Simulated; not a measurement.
# F6KYCs2, a composed functional: a self-consistent calculation at fixed positions

Program: an electronic-structure code (development build), plane waves with its own PAW datasets. The cell is strained, with displaced atoms. It was generated, and needn't be a real material.

## Input

Lengths are in Å, energies in eV and positions fractional. Keys for the starting density, mixing and convergence are left out.

```yaml
crystal:
  lattice:
    - [-0.00124, 4.649438, 4.65614]
    - [4.636026, -0.003923, 4.658823]
    - [4.622042, 4.638136, 0.010062]
  atoms:
    - { symbol: F, position: [0.766549, 0.229258, 0.22997] }
    - { symbol: F, position: [0.256094, 0.79062, 0.192619] }
    - { symbol: F, position: [0.220118, 0.743281, 0.793449] }
    - { symbol: F, position: [0.766189, 0.233563, 0.761315] }
    - { symbol: F, position: [0.273175, 0.22619, 0.742001] }
    - { symbol: F, position: [0.779667, 0.775133, 0.236283] }
    - { symbol: K, position: [0.510648, 0.475899, 0.500301] }
    - { symbol: "Y", position: [0.985025, 0.022226, 0.983672] }
    - { symbol: Cs, position: [0.249945, 0.276714, 0.265043] }
    - { symbol: Cs, position: [0.729786, 0.786599, 0.756758] }
kpoints:
  mp_grid: { grid: [4, 4, 4], shift: [0.0, 0.0, 0.0] }
magnetization:
  spin_polarized: false
scf:
  occupations: { method: fermi_dirac }
  lower_state_search: "off"
hamiltonian:
  pseudopotentials: { kind: paw }
  xc: { exchange: r2scan, correlation: pbesol }
basis:
  ecutwfc: 500
```

## Result

- Free energy: -21690.2895 eV per cell, -2169.0289 eV per atom (its zero depends on the PAW datasets)
- Energy extrapolated to zero smearing: -21690.2895 eV per cell
- Valence electrons: 80
- k-points at the start of the run: 36
- Spin: not polarised

Electrons near each atom are the smooth valence density's integral over a sphere (radii in Å: F 0.96, K 1.40, Y 1.40, Cs 1.40). The spheres may overlap, only waves up to 11 Å⁻¹ are summed, and the values aren't ionic charges.

| Atom | Electrons |
|---|---|
| F 1 | 6.78 |
| F 2 | 6.75 |
| F 3 | 6.76 |
| F 4 | 6.80 |
| F 5 | 6.76 |
| F 6 | 6.77 |
| K 7 | 7.98 |
| Y 8 | 9.13 |
| Cs 9 | 6.69 |
| Cs 10 | 6.69 |

Long-wave Fourier components of the smooth valence density, as its integral over the cell times exp(-iG·r), in electrons:

| h k l | d, Å | Re | Im |
|---|---|---|---|
| 0 1 0 | 5.369 | 6.28 | -2.32 |
| 1 0 0 | 5.365 | 2.71 | 1.10 |
| 1 1 1 | 5.363 | 5.86 | -0.46 |
| 0 0 1 | 5.347 | 6.24 | 1.07 |
| 1 1 0 | 4.652 | 16.4 | 3.66 |
| 1 0 1 | 4.646 | 16.7 | -1.60 |
| 0 1 1 | 4.630 | 16.9 | 5.17 |
| 2 1 1 | 3.290 | 7.10 | 4.99 |
| 1 2 1 | 3.286 | 6.69 | -3.34 |
| 0 1 -1 | 3.285 | 7.45 | 3.59 |
| 1 -1 0 | 3.285 | 6.34 | 0.53 |
| 1 0 -1 | 3.277 | 7.18 | -0.51 |
| 1 1 2 | 3.274 | 7.22 | -2.31 |
| 2 2 1 | 2.806 | -4.48 | 0.49 |

This state isn't known to be the ground state.
